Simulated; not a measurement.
# As4Pa2, PBE: a self-consistent calculation at fixed positions

Program: an electronic-structure code (development build), plane waves with its own PAW datasets. The cell matches entry 8000223 of the Crystallography Open Database, at 0.973 times its volume per atom.

## Input

Lengths are in Å, energies in eV and positions fractional. Keys for the starting density, mixing and convergence are left out.

```yaml
crystal:
  lattice:
    - [3.932187, 0.0, 0.0]
    - [0.0, 3.932187, 0.0]
    - [0.0, 0.0, 8.053649]
  atoms:
    - { symbol: As, position: [0.0, 0.5, 0.33] }
    - { symbol: As, position: [0.5, 0.0, 0.67] }
    - { symbol: As, position: [0.0, 0.0, 0.0] }
    - { symbol: As, position: [0.5, 0.5, 0.0] }
    - { symbol: Pa, position: [0.0, 0.5, 0.735] }
    - { symbol: Pa, position: [0.5, 0.0, 0.265] }
kpoints:
  mp_grid: { grid: [5, 5, 3], shift: [0.5, 0.5, 0.0] }
magnetization:
  spin_polarized: false
scf:
  occupations: { method: fermi_dirac }
  lower_state_search: "off"
hamiltonian:
  pseudopotentials: { kind: paw }
  xc: pbe
basis:
  ecutwfc: 420
```

## Result

- Free energy: -46725.1818 eV per cell, -7787.5303 eV per atom (its zero depends on the PAW datasets)
- Energy extrapolated to zero smearing: -46725.1253 eV per cell
- Valence electrons: 86
- k-points at the start of the run: 12
- Spin: not polarised

Electrons near each atom are the smooth valence density's integral over a sphere (radii in Å: As 1.40, Pa 1.40). The spheres may overlap, only waves up to 11 Å⁻¹ are summed, and the values aren't ionic charges.

| Atom | Electrons |
|---|---|
| As 1 | 14.33 |
| As 2 | 14.33 |
| As 3 | 14.27 |
| As 4 | 14.27 |
| Pa 5 | 9.81 |
| Pa 6 | 9.81 |

Long-wave Fourier components of the smooth valence density, as its integral over the cell times exp(-iG·r), in electrons:

| h k l | d, Å | Re | Im |
|---|---|---|---|
| 0 0 1 | 8.054 | 12.4 | 0.00 |
| 0 0 2 | 4.027 | -3.26 | 0.00 |
| 0 1 1 | 3.534 | 0.00 | 7.46 |
| 0 1 -1 | 3.534 | 0.00 | -7.46 |
| 1 0 1 | 3.534 | 0.00 | -7.46 |
| 1 0 -1 | 3.534 | 0.00 | 7.46 |
| 0 1 2 | 2.813 | 0.00 | -14.9 |
| 0 1 -2 | 2.813 | 0.00 | 14.9 |
| 1 0 2 | 2.813 | 0.00 | 14.9 |
| 1 0 -2 | 2.813 | 0.00 | -14.9 |
| 1 1 0 | 2.780 | -7.94 | 0.00 |
| 1 -1 0 | 2.780 | -7.94 | 0.00 |
| 0 0 3 | 2.684 | 39.1 | 0.00 |
| 1 1 1 | 2.628 | 27.7 | 0.00 |

This state isn't known to be the ground state.
